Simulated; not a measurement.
# Zn2Pd2, PBE with spin-orbit coupling: a self-consistent calculation at fixed positions

Program: an electronic-structure code (development build), plane waves with its own PAW datasets. The cell matches entry 1538775 of the Crystallography Open Database, at 1.030 times its volume per atom.

## Input

Lengths are in Å, energies in eV and positions fractional. Keys for the starting density, mixing and convergence are left out.

```yaml
crystal:
  lattice:
    - [4.14047, 0.0, 0.0]
    - [0.0, 4.14047, 0.0]
    - [0.0, 0.0, 3.379027]
  atoms:
    - { symbol: Zn, position: [0.0, 0.5, 0.5] }
    - { symbol: Zn, position: [0.5, 0.0, 0.5] }
    - { symbol: Pd, position: [0.0, 0.0, 0.0] }
    - { symbol: Pd, position: [0.5, 0.5, 0.0] }
kpoints:
  mp_grid: { grid: [4, 4, 5], shift: [0.5, 0.5, 0.0] }
magnetization:
  noncollinear: true
  spin_orbit: true
scf:
  occupations: { method: cold, width: 0.1284 }
hamiltonian:
  pseudopotentials: { kind: paw_fr }
  xc: pbe
basis:
  ecutwfc: 420
```

## Result

- Free energy: -20590.1046 eV per cell, -5147.5262 eV per atom (its zero depends on the PAW datasets)
- Energy extrapolated to zero smearing: -20590.1025 eV per cell
- Valence electrons: 60
- k-points at the start of the run: 9
- Spin: spinor wavefunctions, with every site's spin moment under 0.01 μB

Electrons near each atom are the smooth valence density's integral over a sphere (radii in Å: Zn 1.40, Pd 1.40). The spheres may overlap, only waves up to 11 Å⁻¹ are summed, and the values aren't ionic charges.

| Atom | Electrons |
|---|---|
| Zn 1 | 11.37 |
| Zn 2 | 11.37 |
| Pd 3 | 17.43 |
| Pd 4 | 17.43 |

Long-wave Fourier components of the smooth valence density, as its integral over the cell times exp(-iG·r), in electrons:

| h k l | d, Å | Re | Im |
|---|---|---|---|
| 0 0 1 | 3.379 | 7.50 | 0.00 |
| 1 1 0 | 2.928 | 6.19 | 0.00 |
| 1 -1 0 | 2.928 | 6.19 | 0.00 |
| 1 1 1 | 2.213 | 30.8 | 0.00 |
| 1 1 -1 | 2.213 | 30.8 | 0.00 |
| 1 -1 1 | 2.213 | 30.8 | 0.00 |
| 1 -1 -1 | 2.213 | 30.8 | 0.00 |
| 0 2 0 | 2.070 | 28.7 | 0.00 |
| 2 0 0 | 2.070 | 28.7 | 0.00 |
| 0 2 1 | 1.765 | 0.56 | 0.00 |
| 0 2 -1 | 1.765 | 0.56 | 0.00 |
| 2 0 1 | 1.765 | 0.56 | 0.00 |
| 2 0 -1 | 1.765 | 0.56 | 0.00 |
| 0 0 2 | 1.690 | 22.0 | 0.00 |

This state isn't known to be the ground state.
